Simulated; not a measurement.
# HN, r2SCAN: a self-consistent calculation at fixed positions

Program: an electronic-structure code (development build), plane waves with its own PAW datasets. The system is an isolated atom, molecule or cluster in a periodic box.

## Input

Lengths are in Å, energies in eV and positions fractional. Keys for the starting density, mixing and convergence are left out.

```yaml
crystal:
  lattice:
    - [7.812375, 0.0, 0.0]
    - [0.0, 8.156127, 0.0]
    - [0.0, 0.0, 8.522527]
  atoms:
    - { symbol: H, position: [0.499179987, 0.539838067, 0.527693256], spin: 1.0 }
    - { symbol: "N", position: [0.500820013, 0.460161933, 0.472306744], spin: 1.0 }
kpoints:
  mp_grid: { grid: [1, 1, 1], shift: [0.0, 0.0, 0.0] }
magnetization:
  spin_polarized: true
scf:
  occupations: { method: fermi_dirac }
hamiltonian:
  pseudopotentials: { kind: paw }
  xc: r2scan
basis:
  ecutwfc: 500
```

## Result

- Free energy: -395.5050 eV per cell, -197.7525 eV per atom (its zero depends on the PAW datasets)
- Energy extrapolated to zero smearing: -395.5050 eV per cell
- Valence electrons: 6
- k-points at the start of the run: 1
- Spin: collinear
- Total spin moment of the cell: about 2.0 μB

Electrons near each atom are the smooth valence density's integral over a sphere (radii in Å: H 0.66, N 1.02). The spheres may overlap, only waves up to 11 Å⁻¹ are summed, and the values aren't ionic charges. The spin moments are the program's own, from other spheres that don't overlap.

| Atom | Electrons | Spin moment, μB |
|---|---|---|
| H 1 | 1.48 | 0.00 |
| N 2 | 4.75 | 0.27 |

Long-wave Fourier components of the smooth valence density, as its integral over the cell times exp(-iG·r), in electrons:

| h k l | d, Å | Re | Im |
|---|---|---|---|
| 0 0 1 | 8.523 | -5.57 | -0.79 |
| 0 1 0 | 8.156 | -5.43 | -1.11 |
| 1 0 0 | 7.812 | -5.61 | 0.02 |
| 0 1 1 | 5.893 | 4.78 | 1.72 |
| 0 1 -1 | 5.893 | 5.32 | 0.32 |
| 1 0 1 | 5.759 | 5.22 | 0.70 |
| 1 0 -1 | 5.759 | 5.21 | -0.75 |
| 1 1 0 | 5.642 | 5.10 | 1.01 |
| 1 -1 0 | 5.642 | 5.09 | -1.05 |
| 1 1 1 | 4.704 | -4.51 | -1.57 |
| 1 1 -1 | 4.704 | -5.00 | -0.28 |
| 1 -1 1 | 4.704 | -5.00 | 0.32 |
| 1 -1 -1 | 4.704 | -4.48 | 1.61 |
| 0 0 2 | 4.261 | 4.49 | 1.27 |

This state isn't known to be the ground state.
